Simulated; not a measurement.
# Mn2V2Re2, r2SCAN: a self-consistent calculation at fixed positions

Program: an electronic-structure code (development build), plane waves with its own PAW datasets. The cell is a known structure type with other elements put in, then strained and with its atoms displaced. It was generated, and needn't be a real material.

## Input

Lengths are in Å, energies in eV and positions fractional. Keys for the starting density, mixing and convergence are left out.

```yaml
crystal:
  lattice:
    - [3.43683, -0.003842, 0.025695]
    - [-0.003842, 3.567146, -0.073932]
    - [0.044756, -0.128776, 6.166848]
  atoms:
    - { symbol: Mn, position: [0.028977, 0.489191, 0.357196] }
    - { symbol: Mn, position: [0.488605, 0.981403, 0.676529] }
    - { symbol: V, position: [0.973311, 0.012781, 0.976562] }
    - { symbol: V, position: [0.501756, 0.52452, 0.007237] }
    - { symbol: Re, position: [0.992367, 0.485726, 0.729826] }
    - { symbol: Re, position: [0.472715, 0.94312, 0.296926] }
kpoints:
  mp_grid: { grid: [5, 5, 3], shift: [0.5, 0.0, 0.5] }
magnetization:
  spin_polarized: false
scf:
  occupations: { method: fermi_dirac, width: 0.0392 }
  lower_state_search: "off"
hamiltonian:
  pseudopotentials: { kind: paw }
  xc: r2scan
basis:
  ecutwfc: 500
```

## Result

- Free energy: -35398.2005 eV per cell, -5899.7001 eV per atom (its zero depends on the PAW datasets)
- Energy extrapolated to zero smearing: -35398.1790 eV per cell
- Valence electrons: 86
- k-points at the start of the run: 38
- Spin: not polarised

Electrons near each atom are the smooth valence density's integral over a sphere (radii in Å: Mn 1.40, V 1.40, Re 1.40). The spheres may overlap, only waves up to 11 Å⁻¹ are summed, and the values aren't ionic charges.

| Atom | Electrons |
|---|---|
| Mn 1 | 15.29 |
| Mn 2 | 15.34 |
| V 3 | 13.28 |
| V 4 | 13.30 |
| Re 5 | 14.47 |
| Re 6 | 14.20 |

Long-wave Fourier components of the smooth valence density, as its integral over the cell times exp(-iG·r), in electrons:

| h k l | d, Å | Re | Im |
|---|---|---|---|
| 0 0 1 | 6.162 | 3.08 | 3.20 |
| 0 1 0 | 3.565 | -0.57 | 3.83 |
| 1 0 0 | 3.437 | -0.14 | -2.39 |
| 0 1 -1 | 3.143 | -1.53 | -3.49 |
| 0 0 2 | 3.081 | -7.44 | 6.26 |
| 0 1 1 | 3.032 | 2.73 | 3.18 |
| 1 0 1 | 3.020 | -3.46 | 3.75 |
| 1 0 -1 | 2.983 | 2.14 | 3.15 |
| 1 -1 0 | 2.476 | -16.8 | 6.97 |
| 1 1 0 | 2.472 | -15.9 | -5.42 |
| 0 1 -2 | 2.381 | -2.71 | 7.04 |
| 1 -1 1 | 2.330 | 26.5 | -0.10 |
| 1 0 2 | 2.311 | 3.42 | 15.5 |
| 1 1 -1 | 2.309 | 24.3 | 1.66 |

This state isn't known to be the ground state.
